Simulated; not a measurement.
# Pr2H3, r2SCAN: a self-consistent calculation at fixed positions

Program: an electronic-structure code (development build), plane waves with its own PAW datasets. The cell is a crystal's, with a point defect. It was generated, and needn't be a real material.

## Input

Lengths are in Å, energies in eV and positions fractional. Keys for the starting density, mixing and convergence are left out.

```yaml
crystal:
  lattice:
    - [-2.93303, -0.016156, 2.707143]
    - [2.971399, 0.145043, 2.745512]
    - [0.161199, 5.415509, 0.128887]
  atoms:
    - { symbol: Pr, position: [0.021593, 0.041576, 0.016822] }
    - { symbol: Pr, position: [0.539213, 0.524086, 0.493331] }
    - { symbol: H, position: [0.028808, 0.527741, 0.274576] }
    - { symbol: H, position: [0.45226, 0.032755, 0.736409] }
    - { symbol: H, position: [0.008499, 0.539413, 0.724347] }
kpoints:
  mp_grid: { grid: [5, 5, 4], shift: [0.5, 0.5, 0.0] }
magnetization:
  spin_polarized: false
scf:
  occupations: { method: fermi_dirac }
  lower_state_search: standard
hamiltonian:
  pseudopotentials: { kind: paw }
  xc: r2scan
basis:
  ecutwfc: 500
```

## Result

- Free energy: -13944.7966 eV per cell, -2788.9593 eV per atom (its zero depends on the PAW datasets)
- Energy extrapolated to zero smearing: -13944.4920 eV per cell
- Valence electrons: 29
- k-points at the start of the run: 51
- Spin: not polarised

Electrons near each atom are the smooth valence density's integral over a sphere (radii in Å: Pr 1.40, H 0.66). The spheres may overlap, only waves up to 11 Å⁻¹ are summed, and the values aren't ionic charges.

| Atom | Electrons |
|---|---|
| Pr 1 | 10.31 |
| Pr 2 | 10.35 |
| H 3 | 0.68 |
| H 4 | 0.66 |
| H 5 | 0.67 |

Long-wave Fourier components of the smooth valence density, as its integral over the cell times exp(-iG·r), in electrons:

| h k l | d, Å | Re | Im |
|---|---|---|---|
| 0 0 1 | 5.405 | -0.43 | -0.51 |
| 0 1 0 | 4.025 | -1.05 | -0.67 |
| 1 0 0 | 3.979 | 1.03 | 0.37 |
| 0 1 1 | 3.348 | 12.6 | -2.27 |
| 1 0 -1 | 3.210 | 11.5 | -1.15 |
| 1 0 1 | 3.198 | 11.7 | -3.29 |
| 0 1 -1 | 3.120 | 11.5 | -2.79 |
| 1 -1 0 | 2.948 | 8.64 | -0.38 |
| 1 1 0 | 2.724 | 6.89 | -3.38 |
| 0 0 2 | 2.702 | 7.44 | -0.75 |
| 1 -1 -1 | 2.652 | -0.27 | 2.28 |
| 1 -1 1 | 2.529 | 0.74 | -0.17 |
| 1 1 1 | 2.480 | 0.14 | -1.24 |
| 1 1 -1 | 2.388 | 0.34 | 1.08 |

This state isn't known to be the ground state.
